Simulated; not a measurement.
# SH2, r2SCAN: a self-consistent calculation at fixed positions

Program: an electronic-structure code (development build), plane waves with its own PAW datasets. The system is an isolated atom, molecule or cluster in a periodic box.

## Input

Lengths are in Å, energies in eV and positions fractional. Keys for the starting density, mixing and convergence are left out.

```yaml
crystal:
  lattice:
    - [9.476491, 0.0, 0.0]
    - [0.0, 9.800362, 0.0]
    - [0.0, 0.0, 9.014779]
  atoms:
    - { symbol: S, position: [0.543496522, 0.532157694, 0.544299108] }
    - { symbol: H, position: [0.433498329, 0.580827439, 0.463255938] }
    - { symbol: H, position: [0.566501671, 0.419172561, 0.455700892] }
kpoints:
  mp_grid: { grid: [1, 1, 1], shift: [0.0, 0.0, 0.0] }
magnetization:
  spin_polarized: false
scf:
  occupations: { method: fermi_dirac }
  lower_state_search: "off"
hamiltonian:
  pseudopotentials: { kind: paw }
  xc: r2scan
basis:
  ecutwfc: 500
```

## Result

- Free energy: -937.9543 eV per cell, -312.6514 eV per atom (its zero depends on the PAW datasets)
- Energy extrapolated to zero smearing: -937.9543 eV per cell
- Valence electrons: 8
- k-points at the start of the run: 1
- Spin: not polarised

Electrons near each atom are the smooth valence density's integral over a sphere (radii in Å: S 1.32, H 0.66). The spheres may overlap, only waves up to 11 Å⁻¹ are summed, and the values aren't ionic charges.

| Atom | Electrons |
|---|---|
| S 1 | 5.57 |
| H 2 | 0.74 |
| H 3 | 0.72 |

Long-wave Fourier components of the smooth valence density, as its integral over the cell times exp(-iG·r), in electrons:

| h k l | d, Å | Re | Im |
|---|---|---|---|
| 0 1 0 | 9.800 | -7.12 | 1.15 |
| 1 0 0 | 9.476 | -7.04 | 1.54 |
| 0 0 1 | 9.015 | -7.05 | 1.12 |
| 1 1 0 | 6.812 | 6.22 | -2.36 |
| 1 -1 0 | 6.812 | 6.32 | -0.38 |
| 0 1 1 | 6.635 | 6.02 | -2.06 |
| 0 1 -1 | 6.635 | 6.53 | 0.03 |
| 1 0 1 | 6.532 | 5.89 | -2.34 |
| 1 0 -1 | 6.532 | 6.51 | -0.34 |
| 1 1 1 | 5.435 | -5.00 | 2.87 |
| 1 1 -1 | 5.435 | -6.00 | 1.29 |
| 1 -1 1 | 5.435 | -5.49 | 1.39 |
| 1 -1 -1 | 5.435 | -5.62 | -0.74 |
| 0 2 0 | 4.900 | 4.98 | -1.77 |

This state isn't known to be the ground state.
